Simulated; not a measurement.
# O6V4, PBE: a self-consistent calculation at fixed positions

Program: an electronic-structure code (development build), plane waves with its own PAW datasets. The cell is strained, with displaced atoms. It was generated, and needn't be a real material.

## Input

Lengths are in Å, energies in eV and positions fractional. Keys for the starting density, mixing and convergence are left out.

```yaml
crystal:
  lattice:
    - [4.2410292, 2.5105354, -0.04854663]
    - [4.24054126, -2.50969647, -0.0227387]
    - [5.53325431, 0.02451933, -4.48530038]
  atoms:
    - { symbol: O, position: [0.19239345, 0.47843971, 0.23537323] }
    - { symbol: O, position: [0.51313338, 0.81124031, 0.2525364] }
    - { symbol: O, position: [0.78999765, 0.5194298, 0.76024516] }
    - { symbol: O, position: [0.49427502, 0.21129343, 0.73260811] }
    - { symbol: O, position: [0.18536576, 0.7759319, 0.77142312] }
    - { symbol: O, position: [0.80061401, 0.17906325, 0.25888037] }
    - { symbol: V, position: [0.80720922, 0.79619707, 0.92524471] }
    - { symbol: V, position: [0.20216284, 0.21252148, 0.56727234] }
    - { symbol: V, position: [0.23643179, 0.20438825, 0.04841044] }
    - { symbol: V, position: [0.77331218, 0.73426759, 0.46814858] }
kpoints:
  mp_grid: { grid: [5, 5, 4], shift: [0.5, 0.0, 0.5] }
magnetization:
  spin_polarized: false
scf:
  occupations: { method: gaussian, width: 0.0153 }
  lower_state_search: "off"
hamiltonian:
  pseudopotentials: { kind: paw }
  xc: pbe
basis:
  ecutwfc: 420
```

## Result

- Free energy: -15048.4537 eV per cell, -1504.8454 eV per atom (its zero depends on the PAW datasets)
- Energy extrapolated to zero smearing: -15048.4534 eV per cell
- Valence electrons: 88
- k-points at the start of the run: 50
- Spin: not polarised

Electrons near each atom are the smooth valence density's integral over a sphere (radii in Å: O 0.95, V 1.40). The spheres may overlap, only waves up to 11 Å⁻¹ are summed, and the values aren't ionic charges.

| Atom | Electrons |
|---|---|
| O 1 | 5.69 |
| O 2 | 5.74 |
| O 3 | 5.82 |
| O 4 | 5.80 |
| O 5 | 6.68 |
| O 6 | 6.13 |
| V 7 | 15.57 |
| V 8 | 14.22 |
| V 9 | 14.63 |
| V 10 | 14.52 |

Long-wave Fourier components of the smooth valence density, as its integral over the cell times exp(-iG·r), in electrons:

| h k l | d, Å | Re | Im |
|---|---|---|---|
| 0 0 1 | 4.439 | 0.08 | 3.59 |
| 1 0 1 | 4.109 | -0.28 | -0.88 |
| 0 1 1 | 4.086 | 0.84 | -0.48 |
| 1 1 1 | 4.062 | -0.54 | 4.89 |
| 0 1 0 | 3.655 | 2.90 | 0.30 |
| 1 0 0 | 3.625 | 5.01 | 0.37 |
| 1 1 2 | 3.546 | -35.0 | -0.33 |
| 1 1 0 | 2.643 | -25.4 | -0.08 |
| 1 0 2 | 2.636 | -11.7 | 1.24 |
| 0 1 2 | 2.613 | -13.6 | -0.34 |
| 1 -1 0 | 2.510 | 19.2 | -2.75 |
| 2 1 2 | 2.464 | -9.62 | -0.66 |
| 1 2 2 | 2.463 | -9.75 | 0.19 |
| 0 1 -1 | 2.286 | 3.75 | 0.35 |

This state isn't known to be the ground state.
